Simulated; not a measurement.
# Ba2N4, r2SCAN: a self-consistent calculation at fixed positions

Program: an electronic-structure code (development build), plane waves with its own PAW datasets. The cell is strained, with displaced atoms. It was generated, and needn't be a real material.

## Input

Lengths are in Å, energies in eV and positions fractional. Keys for the starting density, mixing and convergence are left out.

```yaml
crystal:
  lattice:
    - [3.53121, 2.153797, -0.049917]
    - [3.530238, -2.152211, -0.035507]
    - [1.912552, 0.023344, -6.935388]
  atoms:
    - { symbol: Ba, position: [0.192145, 0.804086, 0.753498] }
    - { symbol: Ba, position: [0.785522, 0.201345, 0.252881] }
    - { symbol: "N", position: [0.457629, 0.147519, 0.96146] }
    - { symbol: "N", position: [0.847073, 0.555651, 0.544225] }
    - { symbol: "N", position: [0.555293, 0.859229, 0.036959] }
    - { symbol: "N", position: [0.146869, 0.455191, 0.440927] }
kpoints:
  mp_grid: { grid: [5, 5, 3], shift: [0.5, 0.5, 0.5] }
magnetization:
  spin_polarized: false
scf:
  occupations: { method: gaussian, width: 0.1802 }
  lower_state_search: "off"
hamiltonian:
  pseudopotentials: { kind: paw }
  xc: r2scan
basis:
  ecutwfc: 500
```

## Result

- Free energy: -13471.5528 eV per cell, -2245.2588 eV per atom (its zero depends on the PAW datasets)
- Energy extrapolated to zero smearing: -13471.5257 eV per cell
- Valence electrons: 40
- k-points at the start of the run: 38
- Spin: not polarised

Electrons near each atom are the smooth valence density's integral over a sphere (radii in Å: Ba 1.40, N 1.02). The spheres may overlap, only waves up to 11 Å⁻¹ are summed, and the values aren't ionic charges.

| Atom | Electrons |
|---|---|
| Ba 1 | 7.46 |
| Ba 2 | 7.48 |
| N 3 | 5.73 |
| N 4 | 5.39 |
| N 5 | 5.73 |
| N 6 | 5.40 |

Long-wave Fourier components of the smooth valence density, as its integral over the cell times exp(-iG·r), in electrons:

| h k l | d, Å | Re | Im |
|---|---|---|---|
| 0 0 1 | 6.912 | 0.20 | -0.38 |
| 0 1 0 | 3.638 | 0.10 | 0.09 |
| 1 0 0 | 3.633 | -0.30 | 0.58 |
| 0 0 2 | 3.456 | 3.66 | 0.95 |
| 1 1 1 | 3.447 | 0.49 | 0.62 |
| 1 0 1 | 3.442 | -3.92 | 0.24 |
| 0 1 1 | 3.428 | 3.38 | 0.28 |
| 1 1 0 | 3.392 | -3.37 | 0.91 |
| 0 1 -1 | 3.045 | 15.9 | -0.59 |
| 1 0 -1 | 3.029 | -15.0 | -0.23 |
| 1 1 2 | 2.848 | -18.9 | -0.25 |
| 1 1 -1 | 2.758 | -0.73 | 0.05 |
| 1 0 2 | 2.722 | -0.08 | 0.73 |
| 0 1 2 | 2.706 | 0.37 | -0.15 |

This state isn't known to be the ground state.
